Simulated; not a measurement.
# O6Ti2Hg2, r2SCAN +U: a self-consistent calculation at fixed positions

Program: an electronic-structure code (development build), plane waves with its own PAW datasets. The cell matches entry 1528887 of the Crystallography Open Database, at 1.030 times its volume per atom.

## Input

Lengths are in Å, energies in eV and positions fractional. Keys for the starting density, mixing and convergence are left out.

```yaml
crystal:
  lattice:
    - [2.71589764, 1.56802046, 4.57994443]
    - [-2.71589764, 1.56802046, 4.57994443]
    - [0.0, -3.13605101, 4.57994443]
  atoms:
    - { symbol: O, position: [0.665, 0.835, 0.25] }
    - { symbol: O, position: [0.25, 0.665, 0.835] }
    - { symbol: O, position: [0.835, 0.25, 0.665] }
    - { symbol: O, position: [0.75, 0.335, 0.165] }
    - { symbol: O, position: [0.335, 0.165, 0.75] }
    - { symbol: O, position: [0.165, 0.75, 0.335] }
    - { symbol: Ti, position: [0.0, 0.0, 0.0] }
    - { symbol: Ti, position: [0.5, 0.5, 0.5] }
    - { symbol: Hg, position: [0.25, 0.25, 0.25] }
    - { symbol: Hg, position: [0.75, 0.75, 0.75] }
kpoints:
  mp_grid: { grid: [4, 4, 4], shift: [0.0, 0.0, 0.0] }
magnetization:
  spin_polarized: true
scf:
  occupations: { method: fermi_dirac, width: 0.0408 }
hamiltonian:
  pseudopotentials: { kind: paw }
  xc: r2scan
  hubbard: { projectors: atomic, sites: [{ species: Ti, l: d, u_eff: 6.65 }] }
basis:
  ecutwfc: 500
```

## Result

- Free energy: -36066.8289 eV per cell, -3606.6829 eV per atom (its zero depends on the PAW datasets)
- Energy extrapolated to zero smearing: -36066.8289 eV per cell
- Valence electrons: 100
- k-points at the start of the run: 13
- Spin: collinear, with every site's spin moment under 0.01 μB

Electrons near each atom are the smooth valence density's integral over a sphere (radii in Å: O 0.95, Ti 1.40, Hg 1.40). The spheres may overlap, only waves up to 11 Å⁻¹ are summed, and the values aren't ionic charges.

| Atom | Electrons |
|---|---|
| O 1 | 5.73 |
| O 2 | 5.73 |
| O 3 | 5.73 |
| O 4 | 5.73 |
| O 5 | 5.73 |
| O 6 | 5.73 |
| Ti 7 | 11.47 |
| Ti 8 | 11.47 |
| Hg 9 | 18.47 |
| Hg 10 | 18.47 |

Long-wave Fourier components of the smooth valence density, as its integral over the cell times exp(-iG·r), in electrons:

| h k l | d, Å | Re | Im |
|---|---|---|---|
| 1 0 1 | 3.881 | -5.58 | 0.00 |
| 0 1 1 | 3.881 | -5.58 | 0.00 |
| 1 1 0 | 3.881 | -5.58 | 0.00 |
| 1 1 2 | 2.774 | 30.3 | 0.00 |
| 2 1 1 | 2.774 | 30.3 | 0.00 |
| 1 2 1 | 2.774 | 30.3 | 0.00 |
| 0 1 -1 | 2.716 | 25.5 | 0.00 |
| 1 0 -1 | 2.716 | 25.5 | 0.00 |
| 1 -1 0 | 2.716 | 25.5 | 0.00 |
| 2 0 1 | 2.336 | -13.9 | 0.00 |
| 2 1 0 | 2.336 | 13.9 | 0.00 |
| 0 1 2 | 2.336 | -13.9 | 0.00 |
| 0 2 1 | 2.336 | 13.9 | 0.00 |
| 1 0 2 | 2.336 | 13.9 | 0.00 |

This state isn't known to be the ground state.
